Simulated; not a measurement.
# RuN, PBEsol with spin-orbit coupling: a self-consistent calculation at fixed positions

Program: an electronic-structure code (development build), plane waves with its own PAW datasets. The cell is a known structure type with other elements put in, at an estimated volume. It was generated, and needn't be a real material.

## Input

Lengths are in Å, energies in eV and positions fractional. Keys for the starting density, mixing and convergence are left out.

```yaml
crystal:
  lattice:
    - [0.0, 2.31008284, 2.31008284]
    - [2.31008284, 0.0, 2.31008284]
    - [2.31008284, 2.31008284, 0.0]
  atoms:
    - { symbol: Ru, position: [0.0, 0.0, 0.0], spin: 2, spin_axis: [0.70711, 0.70711, 0.0] }
    - { symbol: "N", position: [0.25, 0.25, 0.25] }
kpoints:
  mp_grid: { grid: [7, 7, 7], shift: [0.0, 0.0, 0.0] }
magnetization:
  noncollinear: true
  spin_orbit: true
scf:
  occupations: { method: fermi_dirac }
hamiltonian:
  pseudopotentials: { kind: paw_fr }
  xc: pbesol
basis:
  ecutwfc: 420
```

## Result

- Free energy: -6196.0764 eV per cell, -3098.0382 eV per atom (its zero depends on the PAW datasets)
- Energy extrapolated to zero smearing: -6196.0581 eV per cell
- Valence electrons: 21
- k-points at the start of the run: 112
- Spin: spinor wavefunctions, with every site's spin moment under 0.01 μB

Electrons near each atom are the smooth valence density's integral over a sphere (radii in Å: Ru 1.40, N 1.02). The spheres may overlap, only waves up to 11 Å⁻¹ are summed, and the values aren't ionic charges.

| Atom | Electrons |
|---|---|
| Ru 1 | 15.53 |
| N 2 | 4.98 |

Long-wave Fourier components of the smooth valence density, as its integral over the cell times exp(-iG·r), in electrons:

| h k l | d, Å | Re | Im |
|---|---|---|---|
| 0 0 1 | 2.667 | 8.52 | -3.00 |
| 0 1 0 | 2.667 | 8.52 | -3.00 |
| 1 0 0 | 2.667 | 8.52 | -3.00 |
| 1 1 1 | 2.667 | 8.52 | 3.00 |
| 0 1 1 | 2.310 | 4.72 | 0.00 |
| 1 0 1 | 2.310 | 4.72 | 0.00 |
| 1 1 0 | 2.310 | 4.72 | 0.00 |
| 1 2 1 | 1.633 | 5.15 | 0.00 |
| 2 1 1 | 1.633 | 5.15 | 0.00 |
| 0 1 -1 | 1.633 | 5.15 | 0.00 |
| 1 0 -1 | 1.633 | 5.15 | 0.00 |
| 1 1 2 | 1.633 | 5.15 | 0.00 |
| 1 -1 0 | 1.633 | 5.15 | 0.00 |
| 0 1 2 | 1.393 | 2.50 | 0.76 |

This state isn't known to be the ground state.
